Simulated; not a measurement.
# Sn4Co4Er4, PBE: a self-consistent calculation at fixed positions

Program: an electronic-structure code (development build), plane waves with its own PAW datasets. The cell is strained, with displaced atoms. It was generated, and needn't be a real material.

## Input

Lengths are in Å, energies in eV and positions fractional. Keys for the starting density, mixing and convergence are left out.

```yaml
crystal:
  lattice:
    - [7.120136, -0.249655, 0.013457]
    - [-0.158047, 4.479374, -0.012097]
    - [0.014109, -0.020034, 7.473994]
  atoms:
    - { symbol: Sn, position: [0.746739, 0.291085, 0.628424] }
    - { symbol: Sn, position: [0.742781, 0.710379, 0.13831] }
    - { symbol: Sn, position: [0.258221, 0.216235, 0.877142] }
    - { symbol: Sn, position: [0.253964, 0.720405, 0.386513] }
    - { symbol: Co, position: [0.132038, 0.242194, 0.571617] }
    - { symbol: Co, position: [0.356777, 0.720393, 0.048686] }
    - { symbol: Co, position: [0.635799, 0.238528, 0.945] }
    - { symbol: Co, position: [0.835266, 0.7607, 0.442951] }
    - { symbol: Er, position: [0.022844, 0.247517, 0.201017] }
    - { symbol: Er, position: [0.460379, 0.718807, 0.685957] }
    - { symbol: Er, position: [0.523454, 0.241617, 0.301548] }
    - { symbol: Er, position: [0.969251, 0.764128, 0.831858] }
kpoints:
  mp_grid: { grid: [3, 4, 3], shift: [0.5, 0.5, 0.0] }
magnetization:
  spin_polarized: false
scf:
  occupations: { method: fermi_dirac }
  lower_state_search: "off"
hamiltonian:
  pseudopotentials: { kind: paw }
  xc: pbe
basis:
  ecutwfc: 420
```

## Result

- Free energy: -92947.1917 eV per cell, -7745.5993 eV per atom (its zero depends on the PAW datasets)
- Energy extrapolated to zero smearing: -92946.0085 eV per cell
- Valence electrons: 212
- k-points at the start of the run: 18
- Spin: not polarised

Electrons near each atom are the smooth valence density's integral over a sphere (radii in Å: Sn 1.40, Co 1.39, Er 1.40). The spheres may overlap, only waves up to 11 Å⁻¹ are summed, and the values aren't ionic charges.

| Atom | Electrons |
|---|---|
| Sn 1 | 12.53 |
| Sn 2 | 12.61 |
| Sn 3 | 12.59 |
| Sn 4 | 12.53 |
| Co 5 | 16.55 |
| Co 6 | 16.55 |
| Co 7 | 16.57 |
| Co 8 | 16.59 |
| Er 9 | 20.09 |
| Er 10 | 20.19 |
| Er 11 | 20.15 |
| Er 12 | 20.11 |

Long-wave Fourier components of the smooth valence density, as its integral over the cell times exp(-iG·r), in electrons:

| h k l | d, Å | Re | Im |
|---|---|---|---|
| 0 0 1 | 7.474 | 1.55 | -0.24 |
| 1 0 0 | 7.107 | -3.04 | 0.47 |
| 1 0 1 | 5.159 | -3.70 | -0.50 |
| 1 0 -1 | 5.141 | -12.0 | -1.32 |
| 0 1 0 | 4.471 | -5.76 | -0.52 |
| 1 -1 0 | 3.910 | 6.15 | 0.33 |
| 0 1 -1 | 3.846 | 15.9 | -0.97 |
| 0 1 1 | 3.828 | -12.2 | 1.02 |
| 0 0 2 | 3.737 | -5.54 | 1.85 |
| 1 1 0 | 3.670 | 5.82 | -2.09 |
| 2 0 0 | 3.553 | 9.67 | 2.85 |
| 1 -1 1 | 3.474 | -7.85 | -4.83 |
| 1 -1 -1 | 3.455 | -12.2 | -8.38 |
| 1 0 2 | 3.312 | -0.79 | 1.66 |

This state isn't known to be the ground state.
